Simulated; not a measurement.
# Yb2Cu2Si6, PBE: a self-consistent calculation at fixed positions

Program: an electronic-structure code (development build), plane waves with its own PAW datasets. The cell is a known structure type with other elements put in, then strained and with its atoms displaced. It was generated, and needn't be a real material.

## Input

Lengths are in Å, energies in eV and positions fractional. Keys for the starting density, mixing and convergence are left out.

```yaml
crystal:
  lattice:
    - [0.028191, 4.058223, -0.058189]
    - [5.672131, -1.989524, 0.074743]
    - [2.818073, 0.128753, -7.514096]
  atoms:
    - { symbol: Yb, position: [0.915017, 0.973268, 0.498562] }
    - { symbol: Yb, position: [0.040759, 0.036798, 0.999915] }
    - { symbol: Cu, position: [0.423274, 0.799511, 0.845577] }
    - { symbol: Cu, position: [0.611052, 0.193527, 0.200601] }
    - { symbol: Si, position: [0.752527, 0.501735, 0.833894] }
    - { symbol: Si, position: [0.253801, 0.45484, 0.09731] }
    - { symbol: Si, position: [0.223722, 0.459721, 0.641319] }
    - { symbol: Si, position: [0.737676, 0.518059, 0.386911] }
    - { symbol: Si, position: [0.324495, 0.721139, 0.297045] }
    - { symbol: Si, position: [0.653562, 0.238978, 0.704932] }
kpoints:
  mp_grid: { grid: [5, 4, 3], shift: [0.5, 0.5, 0.0] }
magnetization:
  spin_polarized: false
scf:
  occupations: { method: fermi_dirac }
  lower_state_search: "off"
hamiltonian:
  pseudopotentials: { kind: paw }
  xc: pbe
basis:
  ecutwfc: 420
```

## Result

- Free energy: -44655.2281 eV per cell, -4465.5228 eV per atom (its zero depends on the PAW datasets)
- Energy extrapolated to zero smearing: -44655.1250 eV per cell
- Valence electrons: 110
- k-points at the start of the run: 30
- Spin: not polarised

Electrons near each atom are the smooth valence density's integral over a sphere (radii in Å: Yb 1.40, Cu 1.40, Si 1.40). The spheres may overlap, only waves up to 11 Å⁻¹ are summed, and the values aren't ionic charges.

| Atom | Electrons |
|---|---|
| Yb 1 | 22.02 |
| Yb 2 | 22.12 |
| Cu 3 | 18.75 |
| Cu 4 | 18.66 |
| Si 5 | 3.58 |
| Si 6 | 3.38 |
| Si 7 | 3.59 |
| Si 8 | 3.51 |
| Si 9 | 3.55 |
| Si 10 | 3.98 |

Long-wave Fourier components of the smooth valence density, as its integral over the cell times exp(-iG·r), in electrons:

| h k l | d, Å | Re | Im |
|---|---|---|---|
| 0 0 1 | 7.534 | 13.7 | -1.13 |
| 0 1 0 | 5.340 | 41.2 | -2.22 |
| 0 1 1 | 5.299 | -18.7 | -6.37 |
| 1 0 0 | 3.796 | 5.81 | 7.53 |
| 1 -1 0 | 3.788 | 8.56 | 9.58 |
| 0 1 -1 | 3.786 | 27.6 | -1.95 |
| 0 0 2 | 3.767 | 14.8 | 5.88 |
| 0 1 2 | 3.743 | 4.52 | 6.96 |
| 1 0 1 | 3.614 | 3.63 | -15.6 |
| 1 -1 -1 | 3.521 | 6.21 | -5.56 |
| 1 -1 1 | 3.263 | -22.6 | 0.67 |
| 1 0 -1 | 3.204 | -21.7 | -14.6 |
| 1 0 2 | 2.899 | 52.3 | -6.84 |
| 0 2 1 | 2.843 | -26.2 | -9.21 |

This state isn't known to be the ground state.
